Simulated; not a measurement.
# YbGe2Al2, r2SCAN: a self-consistent calculation at fixed positions

Program: an electronic-structure code (development build), plane waves with its own PAW datasets. The cell is strained, with displaced atoms. It was generated, and needn't be a real material.

## Input

Lengths are in Å, energies in eV and positions fractional. Keys for the starting density, mixing and convergence are left out.

```yaml
crystal:
  lattice:
    - [2.201004, 3.485419, 0.084024]
    - [-2.102741, 3.428687, -0.002111]
    - [0.145702, 0.079998, 7.429704]
  atoms:
    - { symbol: Yb, position: [0.003987, 0.003645, 0.996242] }
    - { symbol: Ge, position: [0.339009, 0.3451, 0.265416] }
    - { symbol: Ge, position: [0.666141, 0.664379, 0.740261] }
    - { symbol: Al, position: [0.330226, 0.323196, 0.630012] }
    - { symbol: Al, position: [0.662204, 0.661279, 0.370596] }
kpoints:
  mp_grid: { grid: [5, 5, 3], shift: [0.5, 0.0, 0.0] }
magnetization:
  spin_polarized: false
scf:
  occupations: { method: fermi_dirac }
  lower_state_search: standard
hamiltonian:
  pseudopotentials: { kind: paw }
  xc: r2scan
basis:
  ecutwfc: 500
```

## Result

- Free energy: -23494.6028 eV per cell, -4698.9206 eV per atom (its zero depends on the PAW datasets)
- Energy extrapolated to zero smearing: -23494.5621 eV per cell
- Valence electrons: 58
- k-points at the start of the run: 38
- Spin: not polarised

Electrons near each atom are the smooth valence density's integral over a sphere (radii in Å: Yb 1.40, Ge 1.40, Al 1.40). The spheres may overlap, only waves up to 11 Å⁻¹ are summed, and the values aren't ionic charges.

| Atom | Electrons |
|---|---|
| Yb 1 | 22.03 |
| Ge 2 | 13.22 |
| Ge 3 | 13.20 |
| Al 4 | 2.08 |
| Al 5 | 2.10 |

Long-wave Fourier components of the smooth valence density, as its integral over the cell times exp(-iG·r), in electrons:

| h k l | d, Å | Re | Im |
|---|---|---|---|
| 0 0 1 | 7.424 | 17.0 | 0.57 |
| 0 0 2 | 3.712 | -3.38 | 1.65 |
| 1 0 0 | 3.696 | 6.05 | -0.30 |
| 0 1 0 | 3.608 | 5.66 | -0.11 |
| 1 1 0 | 3.455 | 7.61 | -0.47 |
| 1 0 1 | 3.370 | 2.05 | 0.59 |
| 0 1 -1 | 3.273 | 34.9 | -1.04 |
| 1 0 -1 | 3.250 | 35.0 | -0.82 |
| 0 1 1 | 3.218 | 2.15 | 0.84 |
| 1 1 1 | 3.159 | 35.2 | -1.64 |
| 1 1 -1 | 3.107 | 0.73 | -0.65 |
| 1 0 2 | 2.680 | 26.7 | -0.28 |
| 0 1 -2 | 2.615 | 22.6 | -0.98 |
| 1 0 -2 | 2.562 | 21.7 | -0.93 |

This state isn't known to be the ground state.
